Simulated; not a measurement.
# Ce2Sn2Au2, PBE: a self-consistent calculation at fixed positions

Program: an electronic-structure code (development build), plane waves with its own PAW datasets. The cell is strained, with displaced atoms. It was generated, and needn't be a real material.

## Input

Lengths are in Å, energies in eV and positions fractional. Keys for the starting density, mixing and convergence are left out.

```yaml
crystal:
  lattice:
    - [2.378985, 4.140001, 0.00585]
    - [-2.36515, 4.132013, 0.033425]
    - [-0.045013, 0.037014, 7.833923]
  atoms:
    - { symbol: Ce, position: [0.016513, 0.008336, 0.030436] }
    - { symbol: Ce, position: [0.90076, 0.01677, 0.499186] }
    - { symbol: Sn, position: [0.699292, 0.645497, 0.823787] }
    - { symbol: Sn, position: [0.360339, 0.267627, 0.304766] }
    - { symbol: Au, position: [0.672394, 0.691326, 0.202118] }
    - { symbol: Au, position: [0.328624, 0.282124, 0.756368] }
kpoints:
  mp_grid: { grid: [5, 5, 3], shift: [0.0, 0.5, 0.0] }
magnetization:
  spin_polarized: false
scf:
  occupations: { method: fermi_dirac }
  lower_state_search: "off"
hamiltonian:
  pseudopotentials: { kind: paw }
  xc: pbe
basis:
  ecutwfc: 420
```

## Result

- Free energy: -51501.0727 eV per cell, -8583.5121 eV per atom (its zero depends on the PAW datasets)
- Energy extrapolated to zero smearing: -51500.8043 eV per cell
- Valence electrons: 90
- k-points at the start of the run: 38
- Spin: not polarised

Electrons near each atom are the smooth valence density's integral over a sphere (radii in Å: Ce 1.40, Sn 1.40, Au 1.40). The spheres may overlap, only waves up to 11 Å⁻¹ are summed, and the values aren't ionic charges.

| Atom | Electrons |
|---|---|
| Ce 1 | 9.36 |
| Ce 2 | 9.36 |
| Sn 3 | 12.42 |
| Sn 4 | 12.53 |
| Au 5 | 17.99 |
| Au 6 | 17.90 |

Long-wave Fourier components of the smooth valence density, as the integral over the cell of the density times exp(-iG·r), in electrons:

| h k l | d, Å | Re | Im |
|---|---|---|---|
| 0 0 1 | 7.833 | 7.14 | -1.83 |
| 1 1 0 | 4.136 | -20.7 | -0.36 |
| 1 0 0 | 4.121 | -11.1 | 5.22 |
| 0 1 0 | 4.109 | -1.76 | -3.95 |
| 0 0 2 | 3.917 | -26.8 | 5.05 |
| 1 1 1 | 3.672 | -7.76 | -14.3 |
| 0 1 1 | 3.661 | 5.82 | 6.71 |
| 1 0 -1 | 3.655 | -8.75 | 3.92 |
| 1 1 -1 | 3.643 | 2.59 | -10.8 |
| 1 0 1 | 3.639 | 8.05 | 6.94 |
| 0 1 -1 | 3.617 | -13.5 | 13.5 |
| 1 1 2 | 2.857 | 24.7 | -4.11 |
| 0 1 2 | 2.856 | 23.8 | 0.14 |
| 1 0 -2 | 2.847 | 18.0 | 7.99 |

This state isn't known to be the ground state. Spin polarisation was switched off, and a magnetic state may lie much lower.
